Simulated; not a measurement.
# Sc4Pt6Si4, a composed functional: a self-consistent calculation at fixed positions

Program: an electronic-structure code (development build), plane waves with its own PAW datasets. The cell is strained, with displaced atoms. It was generated, and needn't be a real material.

## Input

Lengths are in Å, energies in eV and positions fractional. Keys for the starting density, mixing and convergence are left out.

```yaml
crystal:
  lattice:
    - [6.45219, 0.081725, -0.060523]
    - [0.111737, 9.104563, -0.047545]
    - [-0.03844, -0.022087, 4.087079]
  atoms:
    - { symbol: Sc, position: [0.384782, 0.170523, 0.011167] }
    - { symbol: Sc, position: [0.602111, 0.818882, 0.016051] }
    - { symbol: Sc, position: [0.851898, 0.342682, 0.007572] }
    - { symbol: Sc, position: [0.104618, 0.661979, 0.007703] }
    - { symbol: Pt, position: [0.169543, 0.407617, 0.47421] }
    - { symbol: Pt, position: [0.80453, 0.580067, 0.497047] }
    - { symbol: Pt, position: [0.69497, 0.078499, 0.504334] }
    - { symbol: Pt, position: [0.301144, 0.901024, 0.525358] }
    - { symbol: Pt, position: [0.007408, 0.001563, 0.026769] }
    - { symbol: Pt, position: [0.504282, 0.512833, 0.022411] }
    - { symbol: Si, position: [0.060202, 0.149969, 0.48027] }
    - { symbol: Si, position: [0.918556, 0.870994, 0.475745] }
    - { symbol: Si, position: [0.580672, 0.352432, 0.488716] }
    - { symbol: Si, position: [0.42617, 0.656721, 0.522654] }
kpoints:
  mp_grid: { grid: [3, 2, 5], shift: [0.5, 0.0, 0.0] }
magnetization:
  spin_polarized: false
scf:
  occupations: { method: fermi_dirac, width: 0.1207 }
  lower_state_search: "off"
hamiltonian:
  pseudopotentials: { kind: paw }
  xc:
    exchange: { pbe: { weight: 1.0, kappa: 0.946, mu: 0.1381 } }
    correlation: lda
basis:
  ecutwfc: 420
```

## Result

- Free energy: -86013.0198 eV per cell, -6143.7871 eV per atom (its zero depends on the PAW datasets)
- Energy extrapolated to zero smearing: -86012.9346 eV per cell
- Valence electrons: 168
- k-points at the start of the run: 16
- Spin: not polarised

Electrons near each atom are the smooth valence density's integral over a sphere (radii in Å: Sc 1.40, Pt 1.40, Si 1.40). The spheres may overlap, only waves up to 11 Å⁻¹ are summed, and the values aren't ionic charges.

| Atom | Electrons |
|---|---|
| Sc 1 | 9.46 |
| Sc 2 | 9.55 |
| Sc 3 | 9.63 |
| Sc 4 | 9.48 |
| Pt 5 | 17.01 |
| Pt 6 | 17.10 |
| Pt 7 | 17.14 |
| Pt 8 | 17.13 |
| Pt 9 | 17.31 |
| Pt 10 | 17.26 |
| Si 11 | 3.83 |
| Si 12 | 3.95 |
| Si 13 | 3.68 |
| Si 14 | 3.86 |

Long-wave Fourier components of the smooth valence density, as its integral over the cell times exp(-iG·r), in electrons:

| h k l | d, Å | Re | Im |
|---|---|---|---|
| 0 1 0 | 9.102 | -1.64 | 2.22 |
| 1 0 0 | 6.450 | 1.20 | 2.32 |
| 1 1 0 | 5.325 | 5.95 | -5.97 |
| 1 -1 0 | 5.202 | 2.25 | -0.29 |
| 0 2 0 | 4.551 | 35.0 | -0.12 |
| 0 0 1 | 4.086 | -3.84 | -6.67 |
| 1 2 0 | 3.763 | 26.6 | 6.86 |
| 0 1 -1 | 3.742 | 0.68 | -2.23 |
| 0 1 1 | 3.714 | -3.32 | 3.76 |
| 1 -2 0 | 3.676 | -17.9 | 1.63 |
| 1 0 -1 | 3.481 | -3.56 | 1.57 |
| 1 0 1 | 3.423 | -2.87 | -2.72 |
| 1 1 -1 | 3.276 | 22.9 | -0.24 |
| 1 -1 -1 | 3.228 | 23.1 | 2.40 |

This state isn't known to be the ground state.
